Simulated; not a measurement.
# Cd4Si6Br2, BLYP: a self-consistent calculation at fixed positions

Program: an electronic-structure code (development build), plane waves with its own PAW datasets. The cell is a slab in vacuum. It was generated, and needn't be a real material.

## Input

Lengths are in Å, energies in eV and positions fractional. Keys for the starting density, mixing and convergence are left out.

```yaml
crystal:
  lattice:
    - [8.890571, 0.0, 0.0]
    - [1.099711, 5.774284, 0.0]
    - [0.0, 0.0, 21.49634679]
  atoms:
    - { symbol: Cd, position: [0.854279, 0.113551, 0.46126151] }
    - { symbol: Cd, position: [0.408755, 0.852226, 0.43583111] }
    - { symbol: Cd, position: [0.624393, 0.568218, 0.56297319] }
    - { symbol: Cd, position: [0.232819, 0.395171, 0.519132] }
    - { symbol: Si, position: [0.578025, 0.135085, 0.45104736] }
    - { symbol: Si, position: [0.848904, 0.033838, 0.58553509] }
    - { symbol: Si, position: [0.593573, 0.00734, 0.60458398] }
    - { symbol: Si, position: [0.447661, 0.442304, 0.39541603] }
    - { symbol: Si, position: [0.203322, 0.408795, 0.41718643] }
    - { symbol: Si, position: [0.490116, 0.304253, 0.54507509] }
    - { symbol: Br, position: [0.838131, 0.608792, 0.47143076] }
    - { symbol: Br, position: [0.219016, 0.849932, 0.52135833] }
kpoints:
  mp_grid: { grid: [2, 3, 1], shift: [0.0, 0.0, 0.0] }
magnetization:
  spin_polarized: false
scf:
  occupations: { method: gaussian, width: 0.2513 }
  lower_state_search: "off"
hamiltonian:
  pseudopotentials: { kind: paw }
  xc: blyp
efield:
  axis: 3
  dipole_correction: true
basis:
  ecutwfc: 420
```

## Result

- Free energy: -42498.1872 eV per cell, -3541.5156 eV per atom (its zero depends on the PAW datasets)
- Energy extrapolated to zero smearing: -42498.1189 eV per cell
- Valence electrons: 118
- k-points at the start of the run: 4
- Spin: not polarised

Electrons near each atom are the smooth valence density's integral over a sphere (radii in Å: Cd 1.40, Si 1.40, Br 1.40). The spheres may overlap, only waves up to 11 Å⁻¹ are summed, and the values aren't ionic charges.

| Atom | Electrons |
|---|---|
| Cd 1 | 18.73 |
| Cd 2 | 18.89 |
| Cd 3 | 18.94 |
| Cd 4 | 19.08 |
| Si 5 | 3.54 |
| Si 6 | 2.96 |
| Si 7 | 3.33 |
| Si 8 | 3.39 |
| Si 9 | 3.36 |
| Si 10 | 4.00 |
| Br 11 | 6.08 |
| Br 12 | 6.17 |

Long-wave Fourier components of the smooth valence density, as its integral over the cell times exp(-iG·r), in electrons:

| h k l | d, Å | Re | Im |
|---|---|---|---|
| 0 0 1 | 21.496 | -109 | -2.88 |
| 0 0 2 | 10.748 | 86.3 | 5.28 |
| 1 0 0 | 8.734 | -20.9 | 0.15 |
| 1 0 1 | 8.091 | 11.9 | -0.59 |
| 1 0 -1 | 8.091 | 23.3 | 1.76 |
| 0 0 3 | 7.165 | -56.5 | -6.83 |
| 1 0 2 | 6.778 | -0.68 | 0.03 |
| 1 0 -2 | 6.778 | -17.3 | -5.18 |
| 0 1 0 | 5.774 | -5.66 | -1.02 |
| 0 1 1 | 5.577 | 6.02 | -7.13 |
| 0 1 -1 | 5.577 | 5.27 | 10.4 |
| 1 0 3 | 5.540 | -8.13 | 0.95 |
| 1 0 -3 | 5.540 | 4.47 | 9.57 |
| 0 0 4 | 5.374 | 27.5 | 7.31 |

This state isn't known to be the ground state.
